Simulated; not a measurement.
# O2S2La2Cu2I2Sr4N2, a composed functional +U: a self-consistent calculation at fixed positions

Program: an electronic-structure code (development build), plane waves with its own PAW datasets. The cell is a stack of two films. It was generated, and needn't be a real material.

## Input

Lengths are in Å, energies in eV and positions fractional. Keys for the starting density, mixing and convergence are left out.

```yaml
crystal:
  lattice:
    - [3.913353, 0.027766, -0.054722]
    - [-0.060681, -9.028693, 0.031298]
    - [-0.142489, -0.03729, 10.733637]
  atoms:
    - { symbol: O, position: [0.255474, 0.285647, 0.278934] }
    - { symbol: O, position: [0.763028, 0.283897, 0.0894] }
    - { symbol: S, position: [0.27851, 0.945645, 0.086107] }
    - { symbol: S, position: [0.78454, 0.624658, 0.277961] }
    - { symbol: La, position: [0.274926, 0.438953, 0.097556] }
    - { symbol: La, position: [0.787434, 0.140842, 0.27727] }
    - { symbol: Cu, position: [0.284048, 0.784396, 0.277258] }
    - { symbol: Cu, position: [0.781758, 0.788295, 0.091074] }
    - { symbol: I, position: [0.443914, 0.156943, 0.549885] }
    - { symbol: I, position: [0.937536, 0.354785, 0.844719] }
    - { symbol: Sr, position: [0.938408, 0.467972, 0.511975] }
    - { symbol: Sr, position: [0.452605, 0.659373, 0.809324] }
    - { symbol: Sr, position: [0.952819, 0.843972, 0.579246] }
    - { symbol: Sr, position: [0.452806, 0.047979, 0.867995] }
    - { symbol: "N", position: [0.433532, 0.660947, 0.543387] }
    - { symbol: "N", position: [0.944252, 0.85157, 0.84385] }
kpoints:
  mp_grid: { grid: [5, 2, 2], shift: [0.0, 0.5, 0.0] }
magnetization:
  spin_polarized: false
scf:
  occupations: { method: fermi_dirac }
  lower_state_search: "off"
hamiltonian:
  pseudopotentials: { kind: paw }
  xc: { exchange: rpw86, correlation: lda }
  hubbard:
    projectors: all-electron-ortho-atomic
    sites: [{ species: Cu, l: d, u_eff: 3.25 }]
basis:
  ecutwfc: 420
```

## Result

- Free energy: -59700.8256 eV per cell, -3731.3016 eV per atom (its zero depends on the PAW datasets)
- Energy extrapolated to zero smearing: -59700.8044 eV per cell
- Valence electrons: 168
- k-points at the start of the run: 10
- Spin: not polarised

Electrons near each atom are the smooth valence density's integral over a sphere (radii in Å: O 0.95, S 1.32, La 1.40, Cu 1.40, I 1.40, Sr 1.40, N 1.02). The spheres may overlap, only waves up to 11 Å⁻¹ are summed, and the values aren't ionic charges.

| Atom | Electrons |
|---|---|
| O 1 | 5.71 |
| O 2 | 5.69 |
| S 3 | 5.45 |
| S 4 | 5.41 |
| La 5 | 8.24 |
| La 6 | 8.27 |
| Cu 7 | 18.39 |
| Cu 8 | 18.43 |
| I 9 | 15.24 |
| I 10 | 15.27 |
| Sr 11 | 8.07 |
| Sr 12 | 8.11 |
| Sr 13 | 8.11 |
| Sr 14 | 8.13 |
| N 15 | 4.65 |
| N 16 | 4.64 |

Eigenvalues of the Hubbard occupation matrices (for one spin):

- Cu 7 3d: 0.98 0.98 0.99 0.99 0.99
- Cu 8 3d: 0.97 0.98 0.99 0.99 0.99

Long-wave Fourier components of the smooth valence density, as its integral over the cell times exp(-iG·r), in electrons:

| h k l | d, Å | Re | Im |
|---|---|---|---|
| 0 0 1 | 10.730 | 10.7 | -17.0 |
| 0 1 0 | 9.028 | 3.55 | 12.1 |
| 0 1 1 | 6.931 | 14.0 | 3.19 |
| 0 1 -1 | 6.886 | -17.3 | 11.0 |
| 0 0 2 | 5.365 | -5.19 | -8.48 |
| 0 1 2 | 4.626 | 11.7 | -15.2 |
| 0 1 -2 | 4.599 | -9.35 | -4.05 |
| 0 2 0 | 4.514 | -38.7 | 15.7 |
| 0 2 1 | 4.171 | 0.68 | 48.0 |
| 0 2 -1 | 4.151 | -7.49 | 4.57 |
| 1 0 0 | 3.912 | 0.28 | 0.57 |
| 1 0 -1 | 3.708 | 15.7 | 13.4 |
| 1 0 1 | 3.644 | 1.97 | 17.8 |
| 1 -1 0 | 3.607 | -13.6 | -2.55 |

This state isn't known to be the ground state.
